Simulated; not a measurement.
# Nb4O5FK, PBE: a self-consistent calculation at fixed positions

Program: an electronic-structure code (development build), plane waves with its own PAW datasets. The cell is strained, with displaced atoms. It was generated, and needn't be a real material.

## Input

Lengths are in Å, energies in eV and positions fractional. Keys for the starting density, mixing and convergence are left out.

```yaml
crystal:
  lattice:
    - [4.061589, -0.023678, -0.033303]
    - [-0.023678, 4.148079, 0.018537]
    - [-0.067143, 0.037372, 8.546103]
  atoms:
    - { symbol: Nb, position: [0.518569, 0.981102, 0.008742] }
    - { symbol: Nb, position: [0.018052, 0.52363, 0.010187] }
    - { symbol: O, position: [0.011143, 0.989082, 0.002554] }
    - { symbol: Nb, position: [0.508746, 0.538843, 0.248709] }
    - { symbol: Nb, position: [0.513943, 0.5306, 0.769449] }
    - { symbol: F, position: [0.507125, 0.486479, 0.491609] }
    - { symbol: O, position: [0.024508, 0.496136, 0.249471] }
    - { symbol: O, position: [0.516979, 0.012321, 0.240241] }
    - { symbol: O, position: [0.997745, 0.51598, 0.754735] }
    - { symbol: O, position: [0.511732, 0.005627, 0.761171] }
    - { symbol: K, position: [0.984366, 0.994237, 0.494124] }
kpoints:
  mp_grid: { grid: [5, 4, 2], shift: [0.0, 0.0, 0.0] }
magnetization:
  spin_polarized: false
scf:
  occupations: { method: fermi_dirac }
  lower_state_search: "off"
hamiltonian:
  pseudopotentials: { kind: paw }
  xc: pbe
basis:
  ecutwfc: 420
```

## Result

- Free energy: -23401.8426 eV per cell, -2127.4402 eV per atom (its zero depends on the PAW datasets)
- Energy extrapolated to zero smearing: -23401.8005 eV per cell
- Valence electrons: 98
- k-points at the start of the run: 22
- Spin: not polarised

Electrons near each atom are the smooth valence density's integral over a sphere (radii in Å: Nb 1.40, O 0.95, F 0.96, K 1.40). The spheres may overlap, only waves up to 11 Å⁻¹ are summed, and the values aren't ionic charges.

| Atom | Electrons |
|---|---|
| Nb 1 | 12.07 |
| Nb 2 | 11.97 |
| O 3 | 5.90 |
| Nb 4 | 11.89 |
| Nb 5 | 11.76 |
| F 6 | 6.73 |
| O 7 | 5.80 |
| O 8 | 5.81 |
| O 9 | 5.76 |
| O 10 | 5.76 |
| K 11 | 7.84 |

Long-wave Fourier components of the smooth valence density, as the integral over the cell of the density times exp(-iG·r), in electrons:

| h k l | d, Å | Re | Im |
|---|---|---|---|
| 0 0 1 | 8.545 | 17.1 | -2.23 |
| 0 0 2 | 4.272 | -2.52 | 1.18 |
| 0 1 0 | 4.148 | -12.2 | 6.21 |
| 1 0 0 | 4.061 | -12.6 | 2.06 |
| 0 1 1 | 3.744 | 3.78 | 3.33 |
| 0 1 -1 | 3.719 | 4.32 | 3.03 |
| 1 0 -1 | 3.691 | 3.95 | -1.11 |
| 1 0 1 | 3.645 | 2.11 | -0.86 |
| 0 1 2 | 2.989 | 16.6 | -2.68 |
| 1 0 -2 | 2.967 | 16.8 | 1.15 |
| 0 1 -2 | 2.963 | 16.5 | 1.00 |
| 1 0 2 | 2.920 | 16.1 | -2.37 |
| 1 -1 0 | 2.918 | -2.72 | 2.86 |
| 1 1 0 | 2.885 | -2.96 | 0.97 |

This state isn't known to be the ground state.
